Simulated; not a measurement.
# Pt2Ba2, PBE: a self-consistent calculation at fixed positions

Program: an electronic-structure code (development build), plane waves with its own PAW datasets. The cell matches entry 4113101 of the Crystallography Open Database, at 0.976 times its volume per atom.

## Input

Lengths are in Å, energies in eV and positions fractional. Keys for the starting density, mixing and convergence are left out.

```yaml
crystal:
  lattice:
    - [2.508446, 4.344755, 0.0]
    - [-2.508446, 4.344755, 0.0]
    - [0.0, 0.0, 5.377012]
  atoms:
    - { symbol: Pt, position: [0.0, 0.0, 0.0] }
    - { symbol: Pt, position: [0.0, 0.0, 0.5] }
    - { symbol: Ba, position: [0.3333, 0.3334, 0.25] }
    - { symbol: Ba, position: [0.6666, 0.6667, 0.75] }
kpoints:
  mp_grid: { grid: [4, 4, 4], shift: [0.0, 0.0, 0.5] }
magnetization:
  spin_polarized: false
scf:
  occupations: { method: fermi_dirac }
  lower_state_search: "off"
hamiltonian:
  pseudopotentials: { kind: paw }
  xc: pbe
basis:
  ecutwfc: 420
```

## Result

- Free energy: -36948.2651 eV per cell, -9237.0663 eV per atom (its zero depends on the PAW datasets)
- Energy extrapolated to zero smearing: -36948.2350 eV per cell
- Valence electrons: 56
- k-points at the start of the run: 14
- Spin: not polarised

Electrons near each atom are the smooth valence density's integral over a sphere (radii in Å: Pt 1.40, Ba 1.40). The spheres may overlap, only waves up to 11 Å⁻¹ are summed, and the values aren't ionic charges.

| Atom | Electrons |
|---|---|
| Pt 1 | 17.02 |
| Pt 2 | 17.02 |
| Ba 3 | 7.44 |
| Ba 4 | 7.44 |

Long-wave Fourier components of the smooth valence density, as its integral over the cell times exp(-iG·r), in electrons:

| h k l | d, Å | Re | Im |
|---|---|---|---|
| 0 1 0 | 4.345 | 22.6 | 0.00 |
| 1 0 0 | 4.345 | 22.6 | 0.00 |
| 1 1 0 | 4.345 | 22.6 | 0.00 |
| 0 1 1 | 3.379 | -7.26 | 0.00 |
| 0 1 -1 | 3.379 | 7.26 | 0.00 |
| 1 0 1 | 3.379 | -7.26 | 0.00 |
| 1 0 -1 | 3.379 | 7.26 | 0.00 |
| 1 1 1 | 3.379 | 7.26 | 0.00 |
| 1 1 -1 | 3.379 | -7.26 | 0.00 |
| 0 0 2 | 2.688 | 13.9 | 0.00 |
| 1 -1 0 | 2.508 | 22.3 | 0.00 |
| 1 2 0 | 2.508 | 22.3 | 0.00 |
| 2 1 0 | 2.508 | 22.3 | 0.00 |
| 0 1 2 | 2.286 | 17.6 | 0.00 |

This state isn't known to be the ground state.
